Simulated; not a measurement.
# Rh5B4La2, PBE: a self-consistent calculation at fixed positions

Program: an electronic-structure code (development build), plane waves with its own PAW datasets. The cell is strained, with displaced atoms. It was generated, and needn't be a real material.

## Input

Lengths are in Å, energies in eV and positions fractional. Keys for the starting density, mixing and convergence are left out.

```yaml
crystal:
  lattice:
    - [-5.531701, -0.047476, 0.03337]
    - [2.731534, 0.006952, 5.897841]
    - [2.808738, 4.92129, -0.03143]
  atoms:
    - { symbol: Rh, position: [0.305859, 0.467241, 0.50766] }
    - { symbol: Rh, position: [0.730619, 0.479649, 0.49521] }
    - { symbol: B, position: [0.443821, 0.224406, 0.644747] }
    - { symbol: B, position: [0.772139, 0.265359, 0.303582] }
    - { symbol: B, position: [0.496938, 0.732799, 0.322558] }
    - { symbol: B, position: [0.196478, 0.724782, 0.646225] }
    - { symbol: La, position: [0.189036, 0.290727, 0.994846] }
    - { symbol: La, position: [0.811855, 0.693658, 0.961742] }
    - { symbol: Rh, position: [0.021554, 0.030229, 0.513588] }
    - { symbol: Rh, position: [0.523041, 0.985728, 0.518352] }
    - { symbol: Rh, position: [0.497149, 0.98301, 0.011196] }
kpoints:
  mp_grid: { grid: [4, 3, 4], shift: [0.0, 0.5, 0.5] }
magnetization:
  spin_polarized: false
scf:
  occupations: { method: fermi_dirac }
  lower_state_search: "off"
hamiltonian:
  pseudopotentials: { kind: paw }
  xc: pbe
basis:
  ecutwfc: 420
```

## Result

- Free energy: -45142.8221 eV per cell, -4103.8929 eV per atom (its zero depends on the PAW datasets)
- Energy extrapolated to zero smearing: -45142.7577 eV per cell
- Valence electrons: 119
- k-points at the start of the run: 24
- Spin: not polarised

Electrons near each atom are the smooth valence density's integral over a sphere (radii in Å: Rh 1.40, B 1.15, La 1.40). The spheres may overlap, only waves up to 11 Å⁻¹ are summed, and the values aren't ionic charges.

| Atom | Electrons |
|---|---|
| Rh 1 | 17.06 |
| Rh 2 | 16.83 |
| B 3 | 3.52 |
| B 4 | 2.88 |
| B 5 | 3.04 |
| B 6 | 2.68 |
| La 7 | 8.32 |
| La 8 | 8.31 |
| Rh 9 | 16.62 |
| Rh 10 | 16.63 |
| Rh 11 | 16.47 |

Long-wave Fourier components of the smooth valence density, as its integral over the cell times exp(-iG·r), in electrons:

| h k l | d, Å | Re | Im |
|---|---|---|---|
| 0 1 0 | 5.914 | 9.63 | -5.11 |
| 0 0 1 | 4.897 | -32.5 | 3.50 |
| 1 0 -1 | 4.510 | -4.53 | -2.02 |
| 1 -1 -1 | 4.468 | -12.9 | -3.27 |
| 1 0 0 | 4.444 | -18.1 | -0.09 |
| 1 -1 0 | 4.421 | 0.60 | 2.26 |
| 0 1 -1 | 3.782 | 10.3 | 5.04 |
| 0 1 1 | 3.761 | 8.46 | 7.52 |
| 1 1 -1 | 3.080 | -19.8 | 2.32 |
| 1 1 0 | 3.053 | -13.1 | -4.27 |
| 1 -2 -1 | 3.040 | -10.9 | -5.33 |
| 1 -2 0 | 3.031 | -20.3 | 11.6 |
| 0 2 0 | 2.957 | 38.8 | 5.59 |
| 2 -1 -1 | 2.765 | -15.2 | 8.49 |

This state isn't known to be the ground state.
